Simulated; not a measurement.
# La2Sr6, r2SCAN: a self-consistent calculation at fixed positions

Program: an electronic-structure code (development build), plane waves with its own PAW datasets. The cell is a known structure type with other elements put in, at an estimated volume. It was generated, and needn't be a real material.

## Input

Lengths are in Å, energies in eV and positions fractional. Keys for the starting density, mixing and convergence are left out.

```yaml
crystal:
  lattice:
    - [4.10244, 7.105631, 0.0]
    - [-4.10244, 7.105631, 0.0]
    - [0.0, 0.0, 4.587997]
  atoms:
    - { symbol: La, position: [0.6667, 0.6666, 0.25] }
    - { symbol: La, position: [0.3334, 0.3333, 0.75] }
    - { symbol: Sr, position: [0.2996, 0.0863, 0.25] }
    - { symbol: Sr, position: [0.9137, 0.3859, 0.75] }
    - { symbol: Sr, position: [0.6141, 0.2996, 0.25] }
    - { symbol: Sr, position: [0.7004, 0.9137, 0.75] }
    - { symbol: Sr, position: [0.0863, 0.6141, 0.25] }
    - { symbol: Sr, position: [0.3859, 0.7004, 0.75] }
kpoints:
  mp_grid: { grid: [3, 3, 4], shift: [0.0, 0.0, 0.5] }
magnetization:
  spin_polarized: false
scf:
  occupations: { method: methfessel_paxton, width: 0.0505 }
  lower_state_search: "off"
hamiltonian:
  pseudopotentials: { kind: paw }
  xc: r2scan
basis:
  ecutwfc: 500
```

## Result

- Free energy: -33852.8125 eV per cell, -4231.6016 eV per atom (its zero depends on the PAW datasets)
- Energy extrapolated to zero smearing: -33852.8124 eV per cell
- Valence electrons: 82
- k-points at the start of the run: 10
- Spin: not polarised

Electrons near each atom are the smooth valence density's integral over a sphere (radii in Å: La 1.40, Sr 1.40). The spheres may overlap, only waves up to 11 Å⁻¹ are summed, and the values aren't ionic charges.

| Atom | Electrons |
|---|---|
| La 1 | 8.60 |
| La 2 | 8.60 |
| Sr 3 | 8.22 |
| Sr 4 | 8.22 |
| Sr 5 | 8.22 |
| Sr 6 | 8.22 |
| Sr 7 | 8.22 |
| Sr 8 | 8.22 |

Long-wave Fourier components of the smooth valence density, as its integral over the cell times exp(-iG·r), in electrons:

| h k l | d, Å | Re | Im |
|---|---|---|---|
| 0 1 0 | 7.106 | -12.6 | 0.00 |
| 1 0 0 | 7.106 | -12.6 | 0.00 |
| 1 1 0 | 7.106 | -12.6 | 0.00 |
| 1 -1 0 | 4.102 | -2.14 | -0.01 |
| 1 2 0 | 4.102 | -2.14 | 0.00 |
| 2 1 0 | 4.102 | -2.14 | 0.00 |
| 0 1 1 | 3.854 | 0.15 | 0.00 |
| 0 1 -1 | 3.854 | -0.15 | 0.00 |
| 1 0 1 | 3.854 | 0.15 | 0.00 |
| 1 0 -1 | 3.854 | -0.15 | 0.00 |
| 1 1 1 | 3.854 | -0.15 | 0.00 |
| 1 1 -1 | 3.854 | 0.15 | 0.00 |
| 0 2 0 | 3.553 | -7.35 | 0.00 |
| 2 0 0 | 3.553 | -7.35 | 0.00 |

This state isn't known to be the ground state.
